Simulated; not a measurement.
# HoSe, PBE: a self-consistent calculation at fixed positions

Program: an electronic-structure code (development build), plane waves with its own PAW datasets. The cell is a known structure type with other elements put in, at an estimated volume. It was generated, and needn't be a real material.

## Input

Lengths are in Å, energies in eV and positions fractional. Keys for the starting density, mixing and convergence are left out.

```yaml
crystal:
  lattice:
    - [3.723878, 0.0, 0.0]
    - [0.0, 3.723878, 0.0]
    - [0.0, 0.0, 3.723878]
  atoms:
    - { symbol: Ho, position: [0.5, 0.5, 0.5] }
    - { symbol: Se, position: [0.0, 0.0, 0.0] }
kpoints:
  mp_grid: { grid: [5, 5, 5], shift: [0.5, 0.5, 0.5] }
magnetization:
  spin_polarized: false
scf:
  occupations: { method: methfessel_paxton, width: 0.1461 }
  lower_state_search: "off"
hamiltonian:
  pseudopotentials: { kind: paw }
  xc: pbe
basis:
  ecutwfc: 420
```

## Result

- Free energy: -16788.9147 eV per cell, -8394.4574 eV per atom (its zero depends on the PAW datasets)
- Energy extrapolated to zero smearing: -16788.8896 eV per cell
- Valence electrons: 37
- k-points at the start of the run: 10
- Spin: not polarised

Electrons near each atom are the smooth valence density's integral over a sphere (radii in Å: Ho 1.40, Se 1.40). The spheres may overlap, only waves up to 11 Å⁻¹ are summed, and the values aren't ionic charges.

| Atom | Electrons |
|---|---|
| Ho 1 | 18.92 |
| Se 2 | 15.07 |

Long-wave Fourier components of the smooth valence density, as its integral over the cell times exp(-iG·r), in electrons:

| h k l | d, Å | Re | Im |
|---|---|---|---|
| 0 0 1 | 3.724 | -3.04 | 0.00 |
| 0 1 0 | 3.724 | -3.04 | 0.00 |
| 1 0 0 | 3.724 | -3.04 | 0.00 |
| 0 1 1 | 2.633 | 22.4 | 0.00 |
| 0 1 -1 | 2.633 | 22.4 | 0.00 |
| 1 0 1 | 2.633 | 22.4 | 0.00 |
| 1 0 -1 | 2.633 | 22.4 | 0.00 |
| 1 1 0 | 2.633 | 22.4 | 0.00 |
| 1 -1 0 | 2.633 | 22.4 | 0.00 |
| 1 1 1 | 2.150 | -2.09 | 0.00 |
| 1 1 -1 | 2.150 | -2.09 | 0.00 |
| 1 -1 1 | 2.150 | -2.09 | 0.00 |
| 1 -1 -1 | 2.150 | -2.09 | 0.00 |
| 0 0 2 | 1.862 | 15.8 | 0.00 |

This state isn't known to be the ground state.
